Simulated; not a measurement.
# Ga2Pr, r2SCAN0: a self-consistent calculation at fixed positions

Program: an electronic-structure code (development build), plane waves with its own PAW datasets. The cell matches entry 1539626 of the Crystallography Open Database, at 0.989 times its volume per atom.

## Input

Lengths are in Å, energies in eV and positions fractional. Keys for the starting density, mixing and convergence are left out.

```yaml
crystal:
  lattice:
    - [4.27631982, 0.0, 0.0]
    - [-2.13815991, 3.70340057, 0.0]
    - [0.0, 0.0, 4.27731616]
  atoms:
    - { symbol: Ga, position: [0.3333, 0.6667, 0.5] }
    - { symbol: Ga, position: [0.6666, 0.3333, 0.5] }
    - { symbol: Pr, position: [0.0, 0.0, 0.0], spin: 2.0 }
kpoints:
  mp_grid: { grid: [5, 5, 4], shift: [0, 0, 0] }
magnetization:
  spin_polarized: true
scf:
  occupations: { method: cold, width: 0.1234 }
hamiltonian:
  pseudopotentials: { kind: paw }
  xc: r2scan0
basis:
  ecutwfc: 500
```

## Result

- Free energy: -14528.1946 eV per cell, -4842.7315 eV per atom (its zero depends on the PAW datasets)
- Energy extrapolated to zero smearing: -14528.1943 eV per cell
- Valence electrons: 39
- k-points at the start of the run: 27
- Spin: collinear
- Total spin moment of the cell: about 2.1 μB

Electrons near each atom are the smooth valence density's integral over a sphere (radii in Å: Ga 1.40, Pr 1.40). The spheres may overlap, only waves up to 11 Å⁻¹ are summed, and the values aren't ionic charges. The spin moments are the program's own, from other spheres that don't overlap.

| Atom | Electrons | Spin moment, μB |
|---|---|---|
| Ga 1 | 12.30 | -0.01 |
| Ga 2 | 12.30 | -0.01 |
| Pr 3 | 10.32 | 2.04 |

Long-wave Fourier components of the smooth valence density, as its integral over the cell times exp(-iG·r), in electrons:

| h k l | d, Å | Re | Im |
|---|---|---|---|
| 0 0 1 | 4.277 | -13.2 | 0.00 |
| 1 0 0 | 3.703 | -3.04 | 0.00 |
| 1 -1 0 | 3.703 | -3.03 | 0.00 |
| 0 1 0 | 3.703 | -3.04 | 0.00 |
| 1 0 1 | 2.800 | 13.7 | 0.00 |
| 1 0 -1 | 2.800 | 13.7 | 0.00 |
| 1 -1 1 | 2.800 | 13.7 | 0.00 |
| 1 -1 -1 | 2.800 | 13.7 | 0.00 |
| 0 1 1 | 2.800 | 13.7 | 0.00 |
| 0 1 -1 | 2.800 | 13.7 | 0.00 |
| 0 0 2 | 2.139 | 17.4 | 0.00 |
| 2 -1 0 | 2.138 | 17.5 | 0.01 |
| 1 1 0 | 2.138 | 17.4 | 0.00 |
| 1 -2 0 | 2.138 | 17.5 | 0.00 |

This state isn't known to be the ground state. A hybrid can settle in a wrong state on a partly filled d or f shell, so these values are doubtful.
